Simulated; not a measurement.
# Y2Ge2O7, a composed functional: a self-consistent calculation at fixed positions

Program: an electronic-structure code (development build), plane waves with its own PAW datasets. The cell is a known structure type with other elements put in, at an estimated volume, with no exact symmetry. It was generated, and needn't be a real material.

## Input

Lengths are in Å, energies in eV and positions fractional. Keys for the starting density, mixing and convergence are left out.

```yaml
crystal:
  lattice:
    - [3.5923326, 4.58705223, 0.12648451]
    - [3.50340094, -4.51887391, -0.02362948]
    - [0.92141636, -0.06785621, -4.36341626]
  atoms:
    - { symbol: "Y", position: [0.291143, 0.697925, 0.968554] }
    - { symbol: "Y", position: [0.702187, 0.296506, 0.012945] }
    - { symbol: Ge, position: [0.225462, 0.232766, 0.599363] }
    - { symbol: Ge, position: [0.789383, 0.782135, 0.421386] }
    - { symbol: O, position: [0.999929, 0.98546, 0.517176] }
    - { symbol: O, position: [0.361822, 0.390846, 0.296615] }
    - { symbol: O, position: [0.621621, 0.626031, 0.718652] }
    - { symbol: O, position: [0.371856, 0.094453, 0.770178] }
    - { symbol: O, position: [0.919246, 0.621865, 0.198591] }
    - { symbol: O, position: [0.610705, 0.896477, 0.215279] }
    - { symbol: O, position: [0.075925, 0.38723, 0.78962] }
kpoints:
  mp_grid: { grid: [3, 4, 4], shift: [0.5, 0.5, 0.5] }
magnetization:
  spin_polarized: false
scf:
  occupations: { method: gaussian, width: 0.0133 }
  lower_state_search: "off"
hamiltonian:
  pseudopotentials: { kind: paw }
  xc: { exchange: { b88: 0.51, rpw86: 0.49 }, correlation: pbe }
basis:
  ecutwfc: 420
```

## Result

- Free energy: -20381.9292 eV per cell, -1852.9027 eV per atom (its zero depends on the PAW datasets)
- Energy extrapolated to zero smearing: -20381.9292 eV per cell
- Valence electrons: 92
- k-points at the start of the run: 24
- Spin: not polarised

Electrons near each atom are the smooth valence density's integral over a sphere (radii in Å: Y 1.40, Ge 1.40, O 0.95). The spheres may overlap, only waves up to 11 Å⁻¹ are summed, and the values aren't ionic charges.

| Atom | Electrons |
|---|---|
| Y 1 | 9.00 |
| Y 2 | 8.89 |
| Ge 3 | 17.40 |
| Ge 4 | 16.89 |
| O 5 | 5.99 |
| O 6 | 6.01 |
| O 7 | 5.98 |
| O 8 | 6.10 |
| O 9 | 5.87 |
| O 10 | 5.90 |
| O 11 | 5.93 |

Long-wave Fourier components of the smooth valence density, as its integral over the cell times exp(-iG·r), in electrons:

| h k l | d, Å | Re | Im |
|---|---|---|---|
| 1 0 0 | 5.600 | -0.25 | -1.04 |
| 0 1 0 | 5.462 | -3.29 | 1.27 |
| 1 -1 0 | 4.550 | 20.8 | 0.41 |
| 0 0 1 | 4.375 | -7.48 | 2.93 |
| 0 1 1 | 3.742 | 4.39 | -0.16 |
| 1 0 1 | 3.697 | 7.59 | 0.51 |
| 1 1 0 | 3.481 | -21.5 | 2.03 |
| 1 0 -1 | 3.242 | -24.2 | 0.24 |
| 1 -1 -1 | 3.208 | -34.2 | -0.90 |
| 0 1 -1 | 3.160 | -23.5 | -0.54 |
| 1 -1 1 | 3.102 | -33.3 | 1.20 |
| 1 1 1 | 3.023 | 32.4 | -2.35 |
| 2 -1 0 | 2.808 | 7.54 | -1.53 |
| 2 0 0 | 2.800 | -15.6 | 1.40 |

This state isn't known to be the ground state.
